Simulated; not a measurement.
# Mn3GaC, r2SCAN: a self-consistent calculation at fixed positions

Program: an electronic-structure code (development build), plane waves with its own PAW datasets. The cell is a crystal's, with a point defect. It was generated, and needn't be a real material.

## Input

Lengths are in Å, energies in eV and positions fractional. Keys for the starting density, mixing and convergence are left out.

```yaml
crystal:
  lattice:
    - [3.930222, 0.022701, 0.047005]
    - [0.022701, 3.829304, -0.011733]
    - [0.047005, -0.011733, 3.914631]
  atoms:
    - { symbol: Mn, position: [0.988794, 0.990359, 0.031882] }
    - { symbol: Ga, position: [0.996249, 0.472286, 0.52911] }
    - { symbol: Mn, position: [0.506153, 0.990155, 0.496651] }
    - { symbol: Mn, position: [0.46376, 0.440915, 0.980867] }
    - { symbol: C, position: [0.55095, 0.532944, 0.466975] }
kpoints:
  mp_grid: { grid: [5, 5, 5], shift: [0.0, 0.0, 0.5] }
magnetization:
  spin_polarized: false
scf:
  occupations: { method: fermi_dirac }
  lower_state_search: "off"
hamiltonian:
  pseudopotentials: { kind: paw }
  xc: r2scan
basis:
  ecutwfc: 500
```

## Result

- Free energy: -15749.0187 eV per cell, -3149.8037 eV per atom (its zero depends on the PAW datasets)
- Energy extrapolated to zero smearing: -15748.8823 eV per cell
- Valence electrons: 62
- k-points at the start of the run: 63
- Spin: not polarised

Electrons near each atom are the smooth valence density's integral over a sphere (radii in Å: Mn 1.40, Ga 1.40, C 1.06). The spheres may overlap, only waves up to 11 Å⁻¹ are summed, and the values aren't ionic charges.

| Atom | Electrons |
|---|---|
| Mn 1 | 14.42 |
| Ga 2 | 12.76 |
| Mn 3 | 15.24 |
| Mn 4 | 14.96 |
| C 5 | 4.31 |

Long-wave Fourier components of the smooth valence density, as its integral over the cell times exp(-iG·r), in electrons:

| h k l | d, Å | Re | Im |
|---|---|---|---|
| 1 0 0 | 3.929 | -4.20 | -0.27 |
| 0 0 1 | 3.914 | -1.32 | 0.08 |
| 0 1 0 | 3.829 | -0.22 | -4.05 |
| 1 0 1 | 2.807 | 4.03 | -3.77 |
| 1 1 0 | 2.759 | 1.38 | 3.78 |
| 0 1 -1 | 2.746 | 0.20 | 1.79 |
| 1 0 -1 | 2.740 | 2.87 | -1.94 |
| 0 1 1 | 2.728 | 2.04 | -6.94 |
| 1 -1 0 | 2.726 | 3.28 | 0.78 |
| 1 1 1 | 2.268 | 29.2 | 5.98 |
| 1 -1 1 | 2.260 | 30.5 | -5.11 |
| 1 1 -1 | 2.242 | 29.4 | 10.5 |
| 1 -1 -1 | 2.215 | 30.1 | -0.67 |
| 2 0 0 | 1.965 | 28.9 | 3.23 |

This state isn't known to be the ground state.
